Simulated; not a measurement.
# ZnCu4Er, a composed functional: a self-consistent calculation at fixed positions

Program: an electronic-structure code (development build), plane waves with its own PAW datasets. The cell is a known structure type with other elements put in, then strained and with its atoms displaced. It was generated, and needn't be a real material.

## Input

Lengths are in Å, energies in eV and positions fractional. Keys for the starting density, mixing and convergence are left out.

```yaml
crystal:
  lattice:
    - [-0.002888, 3.423727, 3.422802]
    - [3.424961, -0.002549, 3.422462]
    - [3.425119, 3.423545, -0.002707]
  atoms:
    - { symbol: Zn, position: [0.020656, 0.982186, 0.981171] }
    - { symbol: Cu, position: [0.390472, 0.351314, 0.372617] }
    - { symbol: Cu, position: [0.872208, 0.361653, 0.374561] }
    - { symbol: Cu, position: [0.352559, 0.372462, 0.881984] }
    - { symbol: Cu, position: [0.377818, 0.863111, 0.382654] }
    - { symbol: Er, position: [0.714098, 0.755125, 0.769342] }
kpoints:
  mp_grid: { grid: [5, 5, 5], shift: [0.5, 0.5, 0.5] }
magnetization:
  spin_polarized: false
scf:
  occupations: { method: fermi_dirac }
  lower_state_search: "off"
hamiltonian:
  pseudopotentials: { kind: paw }
  xc:
    exchange: { pbe: { weight: 1.0, kappa: 0.94, mu: 0.2546 } }
    correlation: lyp
basis:
  ecutwfc: 420
```

## Result

- Free energy: -42028.4901 eV per cell, -7004.7483 eV per atom (its zero depends on the PAW datasets)
- Energy extrapolated to zero smearing: -42028.2100 eV per cell
- Valence electrons: 110
- k-points at the start of the run: 63
- Spin: not polarised

Electrons near each atom are the smooth valence density's integral over a sphere (radii in Å: Zn 1.40, Cu 1.40, Er 1.40). The spheres may overlap, only waves up to 11 Å⁻¹ are summed, and the values aren't ionic charges.

| Atom | Electrons |
|---|---|
| Zn 1 | 11.40 |
| Cu 2 | 18.98 |
| Cu 3 | 18.95 |
| Cu 4 | 18.98 |
| Cu 5 | 18.99 |
| Er 6 | 20.32 |

Long-wave Fourier components of the smooth valence density, as its integral over the cell times exp(-iG·r), in electrons:

| h k l | d, Å | Re | Im |
|---|---|---|---|
| 1 0 0 | 3.956 | -16.9 | -7.53 |
| 0 0 1 | 3.956 | -11.1 | -5.06 |
| 0 1 0 | 3.956 | -10.6 | -6.70 |
| 1 1 1 | 3.952 | -13.8 | 5.00 |
| 0 1 1 | 3.426 | -10.6 | 4.25 |
| 1 0 1 | 3.425 | -2.51 | -1.76 |
| 1 1 0 | 3.424 | -7.18 | -3.31 |
| 1 -1 0 | 2.423 | 18.7 | 1.90 |
| 1 0 -1 | 2.423 | 18.9 | -1.25 |
| 0 1 -1 | 2.422 | 19.7 | 1.48 |
| 1 1 2 | 2.421 | 19.6 | -0.09 |
| 1 2 1 | 2.421 | 19.6 | 2.29 |
| 2 1 1 | 2.421 | 18.9 | 5.38 |
| 1 -1 -1 | 2.067 | 29.2 | -26.2 |

This state isn't known to be the ground state.
